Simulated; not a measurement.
# F6HgPd, r2SCAN +U: a self-consistent calculation at fixed positions

Program: an electronic-structure code (development build), plane waves with its own PAW datasets. The cell is a known structure type with other elements put in, then strained and with its atoms displaced. It was generated, and needn't be a real material.

## Input

Lengths are in Å, energies in eV and positions fractional. Keys for the starting density, mixing and convergence are left out.

```yaml
crystal:
  lattice:
    - [5.166978, 0.021064, -0.006587]
    - [-2.565247, 4.43252, 0.024934]
    - [-2.583628, 1.49408, 4.865945]
  atoms:
    - { symbol: F, position: [0.246203, 0.09094, 0.758428] }
    - { symbol: F, position: [0.906659, 0.407754, 0.748402] }
    - { symbol: F, position: [0.586759, 0.756489, 0.747922] }
    - { symbol: F, position: [0.753794, 0.921044, 0.255294] }
    - { symbol: F, position: [0.085465, 0.600589, 0.240749] }
    - { symbol: F, position: [0.394794, 0.240031, 0.258383] }
    - { symbol: Hg, position: [0.50451, 0.487015, 0.509039] }
    - { symbol: Pd, position: [0.997751, 0.990485, 0.011507] }
kpoints:
  mp_grid: { grid: [4, 4, 4], shift: [0.0, 0.0, 0.0] }
magnetization:
  spin_polarized: true
scf:
  occupations: { method: gaussian, width: 0.2952 }
hamiltonian:
  pseudopotentials: { kind: paw }
  xc: r2scan
  hubbard:
    projectors: all-electron-ortho-atomic
    sites: [{ species: Pd, l: d, u_eff: 2.13 }]
    double_counting: amf
basis:
  ecutwfc: 500
```

## Result

- Free energy: -25665.8794 eV per cell, -3208.2349 eV per atom (its zero depends on the PAW datasets)
- Energy extrapolated to zero smearing: -25665.8733 eV per cell
- Valence electrons: 80
- k-points at the start of the run: 36
- Spin: collinear, with every site's spin moment under 0.01 μB

Electrons near each atom are the smooth valence density's integral over a sphere (radii in Å: F 0.96, Hg 1.40, Pd 1.40). The spheres may overlap, only waves up to 11 Å⁻¹ are summed, and the values aren't ionic charges.

| Atom | Electrons |
|---|---|
| F 1 | 6.68 |
| F 2 | 6.70 |
| F 3 | 6.66 |
| F 4 | 6.66 |
| F 5 | 6.68 |
| F 6 | 6.69 |
| Hg 7 | 18.73 |
| Pd 8 | 17.05 |

Eigenvalues of the Hubbard occupation matrices (spin up; spin down):

- Pd 8 4d: 0.50 0.52 0.98 0.98 0.98; 0.50 0.52 0.98 0.98 0.98

Long-wave Fourier components of the smooth valence density, as its integral over the cell times exp(-iG·r), in electrons:

| h k l | d, Å | Re | Im |
|---|---|---|---|
| 0 0 1 | 4.855 | -1.56 | -0.10 |
| 1 0 0 | 4.287 | -0.89 | 0.31 |
| 1 -1 -1 | 4.265 | -1.33 | 1.03 |
| 0 1 0 | 4.238 | -0.33 | -0.53 |
| 1 0 -1 | 3.813 | 29.3 | 1.51 |
| 0 1 1 | 3.809 | 28.3 | -0.16 |
| 1 -1 0 | 3.786 | 28.0 | -2.24 |
| 1 0 1 | 2.830 | 22.0 | -2.62 |
| 1 -1 -2 | 2.828 | 21.3 | -0.32 |
| 0 1 -1 | 2.803 | 21.3 | 3.71 |
| 2 -1 -1 | 2.583 | 6.55 | -1.59 |
| 1 1 0 | 2.579 | 6.08 | 1.08 |
| 1 -2 -1 | 2.561 | 5.42 | -2.83 |
| 0 1 2 | 2.447 | -0.71 | 0.86 |

This state isn't known to be the ground state.
